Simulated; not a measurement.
# W, PBE with spin-orbit coupling: a self-consistent calculation at fixed positions

Program: an electronic-structure code (development build), plane waves with its own PAW datasets. The cell matches entry 9006512 of the Crystallography Open Database, at 1.005 times its volume per atom.

## Input

Lengths are in Å, energies in eV and positions fractional. Keys for the starting density, mixing and convergence are left out.

```yaml
crystal:
  lattice:
    - [-1.61761839, 1.61761839, 1.61761839]
    - [1.61761839, -1.61761839, 1.61761839]
    - [1.61761839, 1.61761839, -1.61761839]
  atoms:
    - { symbol: W, position: [0.0, 0.0, 0.0], spin: 1, spin_axis: [0.57735, 0.57735, -0.57735] }
kpoints:
  mp_grid: { grid: [8, 8, 8], shift: [0.5, 0.5, 0.5] }
magnetization:
  noncollinear: true
  spin_orbit: true
scf:
  occupations: { method: fermi_dirac }
hamiltonian:
  pseudopotentials: { kind: paw_fr }
  xc: pbe
basis:
  ecutwfc: 420
```

## Result

- Free energy: -10409.4559 eV per cell, -10409.4559 eV per atom (its zero depends on the PAW datasets)
- Energy extrapolated to zero smearing: -10409.4448 eV per cell
- Valence electrons: 14
- k-points at the start of the run: 60
- Spin: spinor wavefunctions, with every site's spin moment under 0.01 μB

Electrons near each atom are the smooth valence density's integral over a sphere (radii in Å: W 1.40). The spheres may overlap, only waves up to 11 Å⁻¹ are summed, and the values aren't ionic charges.

| Atom | Electrons |
|---|---|
| W 1 | 12.49 |

Long-wave Fourier components of the smooth valence density, as its integral over the cell times exp(-iG·r), in electrons:

| h k l | d, Å | Re | Im |
|---|---|---|---|
| 0 0 1 | 2.288 | 4.95 | 0.00 |
| 0 1 0 | 2.288 | 4.95 | 0.00 |
| 0 1 -1 | 2.288 | 4.95 | 0.00 |
| 1 0 0 | 2.288 | 4.95 | 0.00 |
| 1 0 -1 | 2.288 | 4.95 | 0.00 |
| 1 -1 0 | 2.288 | 4.95 | 0.00 |
| 1 1 -1 | 1.618 | 2.29 | 0.00 |
| 1 -1 1 | 1.618 | 2.29 | 0.00 |
| 1 -1 -1 | 1.618 | 2.29 | 0.00 |
| 0 1 1 | 1.321 | 1.13 | 0.00 |
| 0 1 -2 | 1.321 | 1.13 | 0.00 |
| 0 2 -1 | 1.321 | 1.13 | 0.00 |
| 1 0 1 | 1.321 | 1.13 | 0.00 |
| 1 0 -2 | 1.321 | 1.13 | 0.00 |

This state isn't known to be the ground state.
